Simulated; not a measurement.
# BaTiO3, PBE: a self-consistent calculation at fixed positions

Program: an electronic-structure code (development build), plane waves with its own PAW datasets. The cell matches entry 9016638 of the Crystallography Open Database, at 1.007 times its volume per atom.

## Input

Lengths are in Å, energies in eV and positions fractional. Keys for the starting density, mixing and convergence are left out.

```yaml
crystal:
  lattice:
    - [-3.99640871, 0.0, 0.0]
    - [0.0, -2.84396086, 2.85147781]
    - [0.0, 2.84396086, 2.85147781]
  atoms:
    - { symbol: Ba, position: [0.0, 0.0, 0.0] }
    - { symbol: Ti, position: [0.5, 0.5169, 0.5169] }
    - { symbol: O, position: [0.0, 0.401, 0.401] }
    - { symbol: O, position: [0.5, 0.9926, 0.5046] }
    - { symbol: O, position: [0.5, 0.5046, 0.9926] }
kpoints:
  mp_grid: { grid: [5, 5, 5], shift: [0.5, 0.5, 0.5] }
magnetization:
  spin_polarized: false
scf:
  occupations: { method: fermi_dirac }
  lower_state_search: "off"
hamiltonian:
  pseudopotentials: { kind: paw }
  xc: pbe
basis:
  ecutwfc: 420
```

## Result

- Free energy: -10158.6117 eV per cell, -2031.7223 eV per atom (its zero depends on the PAW datasets)
- Energy extrapolated to zero smearing: -10158.6117 eV per cell
- Valence electrons: 40
- k-points at the start of the run: 27
- Spin: not polarised

Electrons near each atom are the smooth valence density's integral over a sphere (radii in Å: Ba 1.40, Ti 1.40, O 0.95). The spheres may overlap, only waves up to 11 Å⁻¹ are summed, and the values aren't ionic charges.

| Atom | Electrons |
|---|---|
| Ba 1 | 7.53 |
| Ti 2 | 11.54 |
| O 3 | 5.69 |
| O 4 | 5.69 |
| O 5 | 5.69 |

Long-wave Fourier components of the smooth valence density, as its integral over the cell times exp(-iG·r), in electrons:

| h k l | d, Å | Re | Im |
|---|---|---|---|
| 0 0 1 | 4.027 | -7.48 | -1.70 |
| 0 1 0 | 4.027 | -7.48 | -1.70 |
| 1 0 0 | 3.996 | -8.49 | 0.00 |
| 0 1 1 | 2.852 | 2.52 | 2.54 |
| 0 1 -1 | 2.844 | 5.64 | 0.00 |
| 1 0 1 | 2.837 | 6.37 | -3.62 |
| 1 0 -1 | 2.837 | 6.37 | 3.62 |
| 1 1 0 | 2.837 | 6.37 | -3.62 |
| 1 -1 0 | 2.837 | 6.37 | 3.62 |
| 1 1 1 | 2.321 | 4.73 | 4.86 |
| 1 -1 -1 | 2.321 | 4.73 | -4.86 |
| 1 1 -1 | 2.317 | 7.02 | 0.00 |
| 1 -1 1 | 2.317 | 7.02 | 0.00 |
| 0 0 2 | 2.014 | 12.8 | 2.04 |

This state isn't known to be the ground state.
